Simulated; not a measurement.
# KF6RuRb2, r2SCAN: a self-consistent calculation at fixed positions

Program: an electronic-structure code (development build), plane waves with its own PAW datasets. The cell is a known structure type with other elements put in, at an estimated volume. It was generated, and needn't be a real material.

## Input

Lengths are in Å, energies in eV and positions fractional. Keys for the starting density, mixing and convergence are left out.

```yaml
crystal:
  lattice:
    - [0.0, 4.38765666, 4.38765666]
    - [4.38765666, 0.0, 4.38765666]
    - [4.38765666, 4.38765666, 0.0]
  atoms:
    - { symbol: K, position: [0.5, 0.5, 0.5] }
    - { symbol: F, position: [0.776, 0.224, 0.224] }
    - { symbol: F, position: [0.224, 0.776, 0.224] }
    - { symbol: F, position: [0.224, 0.776, 0.776] }
    - { symbol: F, position: [0.776, 0.224, 0.776] }
    - { symbol: F, position: [0.224, 0.224, 0.776] }
    - { symbol: F, position: [0.776, 0.776, 0.224] }
    - { symbol: Ru, position: [0.0, 0.0, 0.0] }
    - { symbol: Rb, position: [0.25, 0.25, 0.25] }
    - { symbol: Rb, position: [0.75, 0.75, 0.75] }
kpoints:
  mp_grid: { grid: [4, 4, 4], shift: [0.0, 0.0, 0.0] }
magnetization:
  spin_polarized: false
scf:
  occupations: { method: fermi_dirac }
  lower_state_search: "off"
hamiltonian:
  pseudopotentials: { kind: paw }
  xc: r2scan
basis:
  ecutwfc: 500
```

## Result

- Free energy: -18856.2196 eV per cell, -1885.6220 eV per atom (its zero depends on the PAW datasets)
- Energy extrapolated to zero smearing: -18856.0874 eV per cell
- Valence electrons: 85
- k-points at the start of the run: 8
- Spin: not polarised

Electrons near each atom are the smooth valence density's integral over a sphere (radii in Å: K 1.40, F 0.96, Ru 1.40, Rb 1.40). The spheres may overlap, only waves up to 11 Å⁻¹ are summed, and the values aren't ionic charges.

| Atom | Electrons |
|---|---|
| K 1 | 7.99 |
| F 2 | 6.76 |
| F 3 | 6.76 |
| F 4 | 6.76 |
| F 5 | 6.76 |
| F 6 | 6.76 |
| F 7 | 6.76 |
| Ru 8 | 15.65 |
| Rb 9 | 7.45 |
| Rb 10 | 7.45 |

Long-wave Fourier components of the smooth valence density, as its integral over the cell times exp(-iG·r), in electrons:

| h k l | d, Å | Re | Im |
|---|---|---|---|
| 0 0 1 | 5.066 | 12.3 | 0.00 |
| 0 1 0 | 5.066 | 12.3 | 0.00 |
| 1 0 0 | 5.066 | 12.3 | 0.00 |
| 1 1 1 | 5.066 | 12.3 | 0.00 |
| 0 1 1 | 4.388 | 20.2 | 0.00 |
| 1 0 1 | 4.388 | 20.2 | 0.00 |
| 1 1 0 | 4.388 | 20.2 | 0.00 |
| 0 1 -1 | 3.103 | 13.6 | 0.00 |
| 1 0 -1 | 3.103 | 13.6 | 0.00 |
| 1 1 2 | 3.103 | 13.6 | 0.00 |
| 1 2 1 | 3.103 | 13.6 | 0.00 |
| 1 -1 0 | 3.103 | 13.6 | 0.00 |
| 2 1 1 | 3.103 | 13.6 | 0.00 |
| 0 1 2 | 2.646 | 2.47 | 0.00 |

This state isn't known to be the ground state.
